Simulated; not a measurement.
# Mo4S8In, a composed functional: a self-consistent calculation at fixed positions

Program: an electronic-structure code (development build), plane waves with its own PAW datasets. The cell is a known structure type with other elements put in, at an estimated volume. It was generated, and needn't be a real material.

## Input

Lengths are in Å, energies in eV and positions fractional. Keys for the starting density, mixing and convergence are left out.

```yaml
crystal:
  lattice:
    - [0.0, 4.902639, 4.902639]
    - [4.902639, 0.0, 4.902639]
    - [4.902639, 4.902639, 0.0]
  atoms:
    - { symbol: Mo, position: [0.3974, 0.3974, 0.3974] }
    - { symbol: Mo, position: [0.8078, 0.3974, 0.3974] }
    - { symbol: Mo, position: [0.3974, 0.3974, 0.8078] }
    - { symbol: Mo, position: [0.3974, 0.8078, 0.3974] }
    - { symbol: S, position: [0.6343, 0.6343, 0.6343] }
    - { symbol: S, position: [0.0971, 0.6343, 0.6343] }
    - { symbol: S, position: [0.6343, 0.6343, 0.0971] }
    - { symbol: S, position: [0.6343, 0.0971, 0.6343] }
    - { symbol: S, position: [0.135, 0.135, 0.135] }
    - { symbol: S, position: [0.595, 0.135, 0.135] }
    - { symbol: S, position: [0.135, 0.135, 0.595] }
    - { symbol: S, position: [0.135, 0.595, 0.135] }
    - { symbol: In, position: [0.0, 0.0, 0.0] }
kpoints:
  mp_grid: { grid: [3, 3, 3], shift: [0.0, 0.0, 0.0] }
magnetization:
  spin_polarized: false
scf:
  occupations: { method: gaussian, width: 0.0563 }
  lower_state_search: "off"
hamiltonian:
  pseudopotentials: { kind: paw }
  xc: { exchange: pbe, correlation: pbe }
basis:
  ecutwfc: 420
```

## Result

- Free energy: -32647.3274 eV per cell, -2511.3329 eV per atom (its zero depends on the PAW datasets)
- Energy extrapolated to zero smearing: -32647.3127 eV per cell
- Valence electrons: 117
- k-points at the start of the run: 4
- Spin: not polarised

Electrons near each atom are the smooth valence density's integral over a sphere (radii in Å: Mo 1.40, S 1.32, In 1.40). The spheres may overlap, only waves up to 11 Å⁻¹ are summed, and the values aren't ionic charges.

| Atom | Electrons |
|---|---|
| Mo 1 | 12.85 |
| Mo 2 | 12.85 |
| Mo 3 | 12.85 |
| Mo 4 | 12.85 |
| S 5 | 5.54 |
| S 6 | 5.54 |
| S 7 | 5.54 |
| S 8 | 5.54 |
| S 9 | 5.51 |
| S 10 | 5.51 |
| S 11 | 5.51 |
| S 12 | 5.51 |
| In 13 | 12.00 |

Long-wave Fourier components of the smooth valence density, as its integral over the cell times exp(-iG·r), in electrons:

| h k l | d, Å | Re | Im |
|---|---|---|---|
| 0 0 1 | 5.661 | -13.0 | -10.1 |
| 0 1 0 | 5.661 | -13.0 | -10.1 |
| 1 0 0 | 5.661 | -13.0 | -10.1 |
| 1 1 1 | 5.661 | -13.0 | 10.1 |
| 0 1 1 | 4.903 | 18.2 | 0.00 |
| 1 0 1 | 4.903 | 18.2 | 0.00 |
| 1 1 0 | 4.903 | 18.2 | 0.00 |
| 0 1 -1 | 3.467 | 11.5 | 0.00 |
| 1 0 -1 | 3.467 | 11.5 | 0.00 |
| 1 1 2 | 3.467 | 11.5 | 0.00 |
| 1 2 1 | 3.467 | 11.5 | 0.00 |
| 1 -1 0 | 3.467 | 11.5 | 0.00 |
| 2 1 1 | 3.467 | 11.5 | 0.00 |
| 0 1 2 | 2.956 | 14.2 | -10.2 |

This state isn't known to be the ground state.
